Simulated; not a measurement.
# Li3TlMn, r2SCAN: a self-consistent calculation at fixed positions

Program: an electronic-structure code (development build), plane waves with its own PAW datasets. The cell is a known structure type with other elements put in, at an estimated volume. It was generated, and needn't be a real material.

## Input

Lengths are in Å, energies in eV and positions fractional. Keys for the starting density, mixing and convergence are left out.

```yaml
crystal:
  lattice:
    - [4.156762, 0.0, 0.0]
    - [0.0, 4.156762, 0.0]
    - [0.0, 0.0, 4.156762]
  atoms:
    - { symbol: Li, position: [0.5, 0.0, 0.0] }
    - { symbol: Li, position: [0.0, 0.5, 0.0] }
    - { symbol: Li, position: [0.0, 0.0, 0.5] }
    - { symbol: Tl, position: [0.5, 0.5, 0.5] }
    - { symbol: Mn, position: [0.0, 0.0, 0.0] }
kpoints:
  mp_grid: { grid: [4, 4, 4], shift: [0.5, 0.5, 0.5] }
magnetization:
  spin_polarized: false
scf:
  occupations: { method: fermi_dirac }
  lower_state_search: "off"
hamiltonian:
  pseudopotentials: { kind: paw }
  xc: r2scan
basis:
  ecutwfc: 500
```

## Result

- Free energy: -15971.5678 eV per cell, -3194.3136 eV per atom (its zero depends on the PAW datasets)
- Energy extrapolated to zero smearing: -15971.4789 eV per cell
- Valence electrons: 37
- k-points at the start of the run: 4
- Spin: not polarised

Electrons near each atom are the smooth valence density's integral over a sphere (radii in Å: Li 1.40, Tl 1.40, Mn 1.40). The spheres may overlap, only waves up to 11 Å⁻¹ are summed, and the values aren't ionic charges.

| Atom | Electrons |
|---|---|
| Li 1 | 3.55 |
| Li 2 | 3.55 |
| Li 3 | 3.55 |
| Tl 4 | 11.30 |
| Mn 5 | 14.61 |

Long-wave Fourier components of the smooth valence density, as its integral over the cell times exp(-iG·r), in electrons:

| h k l | d, Å | Re | Im |
|---|---|---|---|
| 0 0 1 | 4.157 | 5.40 | 0.00 |
| 0 1 0 | 4.157 | 5.40 | 0.00 |
| 1 0 0 | 4.157 | 5.40 | 0.00 |
| 0 1 1 | 2.939 | 15.3 | 0.00 |
| 0 1 -1 | 2.939 | 15.3 | 0.00 |
| 1 0 1 | 2.939 | 15.3 | 0.00 |
| 1 0 -1 | 2.939 | 15.3 | 0.00 |
| 1 1 0 | 2.939 | 15.3 | 0.00 |
| 1 -1 0 | 2.939 | 15.3 | 0.00 |
| 1 1 1 | 2.400 | -1.14 | 0.00 |
| 1 1 -1 | 2.400 | -1.14 | 0.00 |
| 1 -1 1 | 2.400 | -1.14 | 0.00 |
| 1 -1 -1 | 2.400 | -1.14 | 0.00 |
| 0 0 2 | 2.078 | 16.5 | 0.00 |

This state isn't known to be the ground state.
